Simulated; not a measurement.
# Cs3WO6, a composed functional: a self-consistent calculation at fixed positions

Program: an electronic-structure code (development build), plane waves with its own PAW datasets. The cell is a known structure type with other elements put in, at an estimated volume. It was generated, and needn't be a real material.

## Input

Lengths are in Å, energies in eV and positions fractional. Keys for the starting density, mixing and convergence are left out.

```yaml
crystal:
  lattice:
    - [0.0, 4.626768, 4.626768]
    - [4.626768, 0.0, 4.626768]
    - [4.626768, 4.626768, 0.0]
  atoms:
    - { symbol: Cs, position: [0.75, 0.75, 0.75] }
    - { symbol: Cs, position: [0.25, 0.25, 0.25] }
    - { symbol: Cs, position: [0.0, 0.0, 0.0] }
    - { symbol: W, position: [0.5, 0.5, 0.5] }
    - { symbol: O, position: [0.3067, 0.6933, 0.6933] }
    - { symbol: O, position: [0.6933, 0.3067, 0.6933] }
    - { symbol: O, position: [0.6933, 0.3067, 0.3067] }
    - { symbol: O, position: [0.3067, 0.6933, 0.3067] }
    - { symbol: O, position: [0.6933, 0.6933, 0.3067] }
    - { symbol: O, position: [0.3067, 0.3067, 0.6933] }
kpoints:
  mp_grid: { grid: [4, 4, 4], shift: [0.0, 0.0, 0.0] }
magnetization:
  spin_polarized: false
scf:
  occupations: { method: cold, width: 0.0289 }
  lower_state_search: "off"
hamiltonian:
  pseudopotentials: { kind: paw }
  xc: { exchange: { rpbe: 0.5, slater: 0.5 }, correlation: lda }
basis:
  ecutwfc: 420
```

## Result

- Free energy: -30573.6196 eV per cell, -3057.3620 eV per atom (its zero depends on the PAW datasets)
- Energy extrapolated to zero smearing: -30573.6191 eV per cell
- Valence electrons: 77
- k-points at the start of the run: 8
- Spin: not polarised

Electrons near each atom are the smooth valence density's integral over a sphere (radii in Å: Cs 1.40, W 1.40, O 0.95). The spheres may overlap, only waves up to 11 Å⁻¹ are summed, and the values aren't ionic charges.

| Atom | Electrons |
|---|---|
| Cs 1 | 6.71 |
| Cs 2 | 6.71 |
| Cs 3 | 6.76 |
| W 4 | 15.30 |
| O 5 | 5.70 |
| O 6 | 5.70 |
| O 7 | 5.70 |
| O 8 | 5.70 |
| O 9 | 5.70 |
| O 10 | 5.70 |

Long-wave Fourier components of the smooth valence density, as its integral over the cell times exp(-iG·r), in electrons:

| h k l | d, Å | Re | Im |
|---|---|---|---|
| 0 0 1 | 5.343 | -16.3 | 0.00 |
| 0 1 0 | 5.343 | -16.3 | 0.00 |
| 1 0 0 | 5.343 | -16.3 | 0.00 |
| 1 1 1 | 5.343 | -16.3 | 0.00 |
| 0 1 1 | 4.627 | 18.2 | 0.00 |
| 1 0 1 | 4.627 | 18.2 | 0.00 |
| 1 1 0 | 4.627 | 18.2 | 0.00 |
| 0 1 -1 | 3.272 | 13.5 | 0.00 |
| 1 0 -1 | 3.272 | 13.5 | 0.00 |
| 1 1 2 | 3.272 | 13.5 | 0.00 |
| 1 -1 0 | 3.272 | 13.5 | 0.00 |
| 1 2 1 | 3.272 | 13.5 | 0.00 |
| 2 1 1 | 3.272 | 13.5 | 0.00 |
| 0 1 2 | 2.790 | -2.51 | 0.00 |

This state isn't known to be the ground state.
